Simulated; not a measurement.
# Cu2Bi3CoO8, r2SCAN: a self-consistent calculation at fixed positions

Program: an electronic-structure code (development build), plane waves with its own PAW datasets. The cell is a crystal's, with a point defect. It was generated, and needn't be a real material.

## Input

Lengths are in Å, energies in eV and positions fractional. Keys for the starting density, mixing and convergence are left out.

```yaml
crystal:
  lattice:
    - [-0.219793, -0.148905, 5.503878]
    - [4.130361, -4.370465, 2.700209]
    - [4.202848, 4.223159, -3.020994]
  atoms:
    - { symbol: Cu, position: [0.183318, 0.002403, 0.00396] }
    - { symbol: Cu, position: [0.666173, 0.986178, 0.983605] }
    - { symbol: Bi, position: [0.341767, 0.839801, 0.5088] }
    - { symbol: Bi, position: [0.188621, 0.470354, 0.842229] }
    - { symbol: Co, position: [0.642658, 0.161004, 0.499956] }
    - { symbol: Bi, position: [0.8282, 0.501243, 0.161786] }
    - { symbol: O, position: [0.868801, 0.895196, 0.304532] }
    - { symbol: O, position: [0.733851, 0.703793, 0.884998] }
    - { symbol: O, position: [0.454013, 0.095862, 0.704183] }
    - { symbol: O, position: [0.54207, 0.299424, 0.103491] }
    - { symbol: O, position: [0.250684, 0.092722, 0.312481] }
    - { symbol: O, position: [0.3747, 0.695496, 0.12528] }
    - { symbol: O, position: [0.052819, 0.897533, 0.6815] }
    - { symbol: O, position: [0.955562, 0.284865, 0.902733] }
kpoints:
  mp_grid: { grid: [4, 3, 3], shift: [0.0, 0.5, 0.5] }
magnetization:
  spin_polarized: false
scf:
  occupations: { method: fermi_dirac }
  lower_state_search: "off"
hamiltonian:
  pseudopotentials: { kind: paw }
  xc: r2scan
basis:
  ecutwfc: 500
```

## Result

- Free energy: -60163.4801 eV per cell, -4297.3914 eV per atom (its zero depends on the PAW datasets)
- Energy extrapolated to zero smearing: -60163.3420 eV per cell
- Valence electrons: 148
- k-points at the start of the run: 19
- Spin: not polarised

Electrons near each atom are the smooth valence density's integral over a sphere (radii in Å: Cu 1.40, Bi 1.40, Co 1.39, O 0.95). The spheres may overlap, only waves up to 11 Å⁻¹ are summed, and the values aren't ionic charges.

| Atom | Electrons |
|---|---|
| Cu 1 | 19.29 |
| Cu 2 | 19.71 |
| Bi 3 | 13.02 |
| Bi 4 | 12.92 |
| Co 5 | 16.04 |
| Bi 6 | 12.76 |
| O 7 | 5.62 |
| O 8 | 5.72 |
| O 9 | 5.79 |
| O 10 | 5.76 |
| O 11 | 5.70 |
| O 12 | 5.69 |
| O 13 | 5.59 |
| O 14 | 5.70 |

Long-wave Fourier components of the smooth valence density, as its integral over the cell times exp(-iG·r), in electrons:

| h k l | d, Å | Re | Im |
|---|---|---|---|
| 0 1 0 | 6.035 | 37.3 | -3.16 |
| 0 0 1 | 5.808 | 29.4 | 1.41 |
| 1 0 -1 | 4.755 | 2.75 | -0.45 |
| 1 1 -1 | 4.718 | -2.03 | -3.20 |
| 1 0 0 | 4.487 | -8.16 | 0.76 |
| 1 1 0 | 4.419 | -4.04 | 0.89 |
| 0 1 -1 | 4.216 | -3.68 | -0.32 |
| 0 1 1 | 4.155 | -0.69 | 4.52 |
| 1 1 -2 | 3.196 | 18.7 | 15.7 |
| 1 0 -2 | 3.193 | -19.1 | -4.52 |
| 1 -1 -1 | 3.188 | 28.0 | 11.0 |
| 1 2 -1 | 3.154 | -23.8 | -12.6 |
| 1 -1 0 | 3.115 | -19.1 | -8.24 |
| 1 2 0 | 3.047 | 20.6 | 8.25 |

This state isn't known to be the ground state.
